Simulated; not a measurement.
# ErSNd2H4, PBEsol +U: a self-consistent calculation at fixed positions

Program: an electronic-structure code (development build), plane waves with its own PAW datasets. The cell is a stack of two films. It was generated, and needn't be a real material.

## Input

Lengths are in Å, energies in eV and positions fractional. Keys for the starting density, mixing and convergence are left out.

```yaml
crystal:
  lattice:
    - [3.775852, -0.037546, 0.051805]
    - [1.920442, -3.41833, 0.029648]
    - [0.130029, -0.010856, 9.643466]
  atoms:
    - { symbol: Er, position: [0.69522, 0.629056, 0.076105], spin: 3.0 }
    - { symbol: S, position: [0.38054, 0.281517, 0.236976] }
    - { symbol: Nd, position: [0.002848, 0.089173, 0.50815], spin: 3.0 }
    - { symbol: Nd, position: [0.318727, 0.431253, 0.83335], spin: 3.0 }
    - { symbol: H, position: [0.313267, 0.431126, 0.587905] }
    - { symbol: H, position: [0.648996, 0.764076, 0.92085] }
    - { symbol: H, position: [0.66243, 0.781421, 0.425818] }
    - { symbol: H, position: [0.983702, 0.10709, 0.749771] }
kpoints:
  mp_grid: { grid: [6, 5, 2], shift: [0.5, 0.5, 0.5] }
magnetization:
  spin_polarized: true
scf:
  occupations: { method: fermi_dirac }
hamiltonian:
  pseudopotentials: { kind: paw }
  xc: pbesol
  hubbard:
    projectors: all-electron-ortho-atomic
    sites:
      - { species: Er, l: f, u_eff: 6.2 }
      - { species: Nd, l: f, u_eff: 5.29 }
basis:
  ecutwfc: 420
```

## Result

- Free energy: -27394.2140 eV per cell, -3424.2768 eV per atom (its zero depends on the PAW datasets)
- Energy extrapolated to zero smearing: -27394.1646 eV per cell
- Valence electrons: 60
- k-points at the start of the run: 30
- Spin: collinear
- Total spin moment of the cell: about 9.5 μB

Electrons near each atom are the smooth valence density's integral over a sphere (radii in Å: Er 1.40, S 1.32, Nd 1.40, H 0.66). The spheres may overlap, only waves up to 11 Å⁻¹ are summed, and the values aren't ionic charges. The spin moments are the program's own, from other spheres that don't overlap.

| Atom | Electrons | Spin moment, μB |
|---|---|---|
| Er 1 | 20.20 | 2.65 |
| S 2 | 5.32 | -0.01 |
| Nd 3 | 11.41 | 2.90 |
| Nd 4 | 11.56 | 2.92 |
| H 5 | 0.66 | 0.00 |
| H 6 | 0.84 | -0.01 |
| H 7 | 0.64 | -0.01 |
| H 8 | 0.66 | 0.00 |

Long-wave Fourier components of the smooth valence density, as its integral over the cell times exp(-iG·r), in electrons:

| h k l | d, Å | Re | Im |
|---|---|---|---|
| 0 0 1 | 9.641 | 11.8 | -1.90 |
| 0 0 2 | 4.820 | 11.5 | -7.22 |
| 0 1 0 | 3.399 | -11.6 | 1.81 |
| 1 1 0 | 3.327 | -3.20 | -8.10 |
| 1 0 0 | 3.273 | -3.54 | 6.30 |
| 0 0 3 | 3.214 | -12.8 | -10.7 |
| 0 1 1 | 3.208 | -12.3 | 12.2 |
| 0 1 -1 | 3.204 | -23.2 | 11.6 |
| 1 1 1 | 3.170 | -21.0 | 0.42 |
| 1 1 -1 | 3.122 | -2.25 | -10.6 |
| 1 0 1 | 3.121 | -2.40 | 12.5 |
| 1 0 -1 | 3.078 | -22.3 | 6.90 |
| 0 1 2 | 2.780 | 10.1 | 10.6 |
| 0 1 -2 | 2.776 | -6.08 | 3.81 |

This state isn't known to be the ground state. An open f shell has many self-consistent states, and a run often ends in a higher one.
